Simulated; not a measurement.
# F8Ho4Cu2K2, r2SCAN: a self-consistent calculation at fixed positions

Program: an electronic-structure code (development build), plane waves with its own PAW datasets. The cell is a known structure type with other elements put in, then strained and with its atoms displaced. It was generated, and needn't be a real material.

## Input

Lengths are in Å, energies in eV and positions fractional. Keys for the starting density, mixing and convergence are left out.

```yaml
crystal:
  lattice:
    - [3.654883, -0.046833, 0.025215]
    - [1.90667, -6.105715, 0.083147]
    - [-0.086686, 0.143349, -12.721972]
  atoms:
    - { symbol: F, position: [0.250515, 0.475193, 0.386113] }
    - { symbol: F, position: [0.754845, 0.542993, 0.893533] }
    - { symbol: F, position: [0.733124, 0.540403, 0.613649] }
    - { symbol: F, position: [0.269781, 0.476852, 0.115795] }
    - { symbol: Ho, position: [0.372739, 0.269825, 0.941509] }
    - { symbol: Ho, position: [0.636985, 0.7311, 0.442951] }
    - { symbol: Ho, position: [0.623328, 0.736442, 0.062608] }
    - { symbol: Ho, position: [0.362359, 0.275631, 0.561182] }
    - { symbol: F, position: [0.436733, 0.148087, 0.747234] }
    - { symbol: F, position: [0.562269, 0.858746, 0.248929] }
    - { symbol: F, position: [0.007193, 0.000578, 0.006185] }
    - { symbol: F, position: [0.011667, 0.000209, 0.502785] }
    - { symbol: Cu, position: [0.85308, 0.329878, 0.752384] }
    - { symbol: Cu, position: [0.140357, 0.668258, 0.249002] }
    - { symbol: K, position: [0.092341, 0.787731, 0.747069] }
    - { symbol: K, position: [0.881436, 0.2253, 0.246586] }
kpoints:
  mp_grid: { grid: [5, 3, 2], shift: [0.0, 0.5, 0.5] }
magnetization:
  spin_polarized: false
scf:
  occupations: { method: fermi_dirac, width: 0.0201 }
  lower_state_search: standard
hamiltonian:
  pseudopotentials: { kind: paw }
  xc: r2scan
basis:
  ecutwfc: 500
```

## Result

- Free energy: -68149.3887 eV per cell, -4259.3368 eV per atom (its zero depends on the PAW datasets)
- Energy extrapolated to zero smearing: -68149.3157 eV per cell
- Valence electrons: 196
- k-points at the start of the run: 15
- Spin: not polarised

Electrons near each atom are the smooth valence density's integral over a sphere (radii in Å: F 0.96, Ho 1.40, Cu 1.40, K 1.40). The spheres may overlap, only waves up to 11 Å⁻¹ are summed, and the values aren't ionic charges.

| Atom | Electrons |
|---|---|
| F 1 | 6.73 |
| F 2 | 6.72 |
| F 3 | 6.72 |
| F 4 | 6.74 |
| Ho 5 | 18.93 |
| Ho 6 | 18.96 |
| Ho 7 | 18.96 |
| Ho 8 | 18.96 |
| F 9 | 6.73 |
| F 10 | 6.72 |
| F 11 | 6.70 |
| F 12 | 6.70 |
| Cu 13 | 18.54 |
| Cu 14 | 18.63 |
| K 15 | 7.84 |
| K 16 | 7.84 |

Long-wave Fourier components of the smooth valence density, as its integral over the cell times exp(-iG·r), in electrons:

| h k l | d, Å | Re | Im |
|---|---|---|---|
| 0 0 1 | 12.719 | 0.35 | -0.45 |
| 0 0 2 | 6.359 | 7.54 | -2.87 |
| 0 1 0 | 6.080 | -27.8 | 1.18 |
| 0 1 -1 | 5.534 | -48.6 | -0.81 |
| 0 1 1 | 5.438 | 50.1 | -0.19 |
| 0 1 -2 | 4.445 | 7.60 | 1.60 |
| 0 1 2 | 4.346 | 9.60 | -0.01 |
| 0 0 3 | 4.239 | -1.19 | 0.20 |
| 1 1 0 | 3.524 | -20.0 | 0.84 |
| 0 1 -3 | 3.515 | -23.8 | 0.91 |
| 1 0 0 | 3.475 | -12.4 | 0.18 |
| 0 1 3 | 3.441 | 24.5 | -3.45 |
| 1 1 -1 | 3.413 | -12.7 | 0.09 |
| 1 1 1 | 3.379 | 14.7 | -0.54 |

This state isn't known to be the ground state.
